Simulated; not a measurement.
# SrCl2, r2SCAN: a self-consistent calculation at fixed positions

Program: an electronic-structure code (development build), plane waves with its own PAW datasets. The cell is a known structure type with other elements put in, at an estimated volume. It was generated, and needn't be a real material.

## Input

Lengths are in Å, energies in eV and positions fractional. Keys for the starting density, mixing and convergence are left out.

```yaml
crystal:
  lattice:
    - [0.0, 3.611047, 3.611047]
    - [3.611047, 0.0, 3.611047]
    - [3.611047, 3.611047, 0.0]
  atoms:
    - { symbol: Sr, position: [0.0, 0.0, 0.0] }
    - { symbol: Cl, position: [0.25, 0.25, 0.25] }
    - { symbol: Cl, position: [0.75, 0.75, 0.75] }
kpoints:
  mp_grid: { grid: [4, 4, 4], shift: [0.0, 0.0, 0.0] }
magnetization:
  spin_polarized: false
scf:
  occupations: { method: fermi_dirac, width: 0.0254 }
  lower_state_search: "off"
hamiltonian:
  pseudopotentials: { kind: paw }
  xc: r2scan
basis:
  ecutwfc: 500
```

## Result

- Free energy: -5730.6306 eV per cell, -1910.2102 eV per atom (its zero depends on the PAW datasets)
- Energy extrapolated to zero smearing: -5730.6306 eV per cell
- Valence electrons: 24
- k-points at the start of the run: 8
- Spin: not polarised

Electrons near each atom are the smooth valence density's integral over a sphere (radii in Å: Sr 1.40, Cl 1.28). The spheres may overlap, only waves up to 11 Å⁻¹ are summed, and the values aren't ionic charges.

| Atom | Electrons |
|---|---|
| Sr 1 | 7.89 |
| Cl 2 | 6.24 |
| Cl 3 | 6.24 |

Long-wave Fourier components of the smooth valence density, as its integral over the cell times exp(-iG·r), in electrons:

| h k l | d, Å | Re | Im |
|---|---|---|---|
| 0 1 0 | 4.170 | 6.22 | 0.00 |
| 1 0 0 | 4.170 | 6.22 | 0.00 |
| 1 1 1 | 4.170 | 6.22 | 0.00 |
| 0 0 1 | 4.170 | 6.22 | 0.00 |
| 0 1 1 | 3.611 | -3.36 | 0.00 |
| 1 0 1 | 3.611 | -3.36 | 0.00 |
| 1 1 0 | 3.611 | -3.36 | 0.00 |
| 1 1 2 | 2.553 | 9.12 | 0.00 |
| 1 2 1 | 2.553 | 9.12 | 0.00 |
| 1 -1 0 | 2.553 | 9.12 | 0.00 |
| 2 1 1 | 2.553 | 9.12 | 0.00 |
| 0 1 -1 | 2.553 | 9.12 | 0.00 |
| 1 0 -1 | 2.553 | 9.12 | 0.00 |
| 1 2 2 | 2.178 | 2.83 | 0.00 |

This state isn't known to be the ground state.
